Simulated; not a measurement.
# SnMnRh2, a composed functional: a self-consistent calculation at fixed positions

Program: an electronic-structure code (development build), plane waves with its own PAW datasets. The cell is a known structure type with other elements put in, then strained and with its atoms displaced. It was generated, and needn't be a real material.

## Input

Lengths are in Å, energies in eV and positions fractional. Keys for the starting density, mixing and convergence are left out.

```yaml
crystal:
  lattice:
    - [0.024529, 3.148693, 3.11443]
    - [3.069591, 0.078312, 3.060647]
    - [3.097511, 3.12283, 0.050392]
  atoms:
    - { symbol: Sn, position: [0.493252, 0.517373, 0.483425] }
    - { symbol: Mn, position: [0.991522, 0.022579, 0.99678] }
    - { symbol: Rh, position: [0.25644, 0.247085, 0.23997] }
    - { symbol: Rh, position: [0.751277, 0.726037, 0.776378] }
kpoints:
  mp_grid: { grid: [5, 5, 5], shift: [0.0, 0.0, 0.0] }
magnetization:
  spin_polarized: false
scf:
  occupations: { method: tetrahedron }
  lower_state_search: "off"
hamiltonian:
  pseudopotentials: { kind: paw }
  xc: { exchange: { slater: 0.28, rpbe: 0.72 }, correlation: pbe }
basis:
  ecutwfc: 420
```

## Result

- Free energy: -22570.9629 eV per cell, -5642.7407 eV per atom (its zero depends on the PAW datasets)
- Valence electrons: 63
- k-points at the start of the run: 63
- Spin: not polarised

Electrons near each atom are the smooth valence density's integral over a sphere (radii in Å: Sn 1.40, Mn 1.40, Rh 1.40). The spheres may overlap, only waves up to 11 Å⁻¹ are summed, and the values aren't ionic charges.

| Atom | Electrons |
|---|---|
| Sn 1 | 12.64 |
| Mn 2 | 14.60 |
| Rh 3 | 16.46 |
| Rh 4 | 16.48 |

Long-wave Fourier components of the smooth valence density, as its integral over the cell times exp(-iG·r), in electrons:

| h k l | d, Å | Re | Im |
|---|---|---|---|
| 1 1 1 | 3.611 | 1.31 | -1.14 |
| 1 0 0 | 3.573 | 1.72 | 0.22 |
| 0 0 1 | 3.533 | 4.97 | -0.88 |
| 0 1 0 | 3.491 | 0.52 | -0.73 |
| 1 0 1 | 3.095 | -2.99 | 3.69 |
| 0 1 1 | 3.071 | -3.05 | -2.06 |
| 1 1 0 | 3.061 | -2.95 | -2.82 |
| 2 1 1 | 2.214 | 29.6 | 0.11 |
| 1 1 2 | 2.199 | 29.1 | -0.21 |
| 1 0 -1 | 2.170 | 28.7 | 0.31 |
| 1 2 1 | 2.166 | 28.5 | -0.70 |
| 1 -1 0 | 2.162 | 28.4 | 0.81 |
| 0 1 -1 | 2.140 | 27.7 | -0.52 |
| 2 1 2 | 1.889 | 3.88 | -0.96 |

This state isn't known to be the ground state.
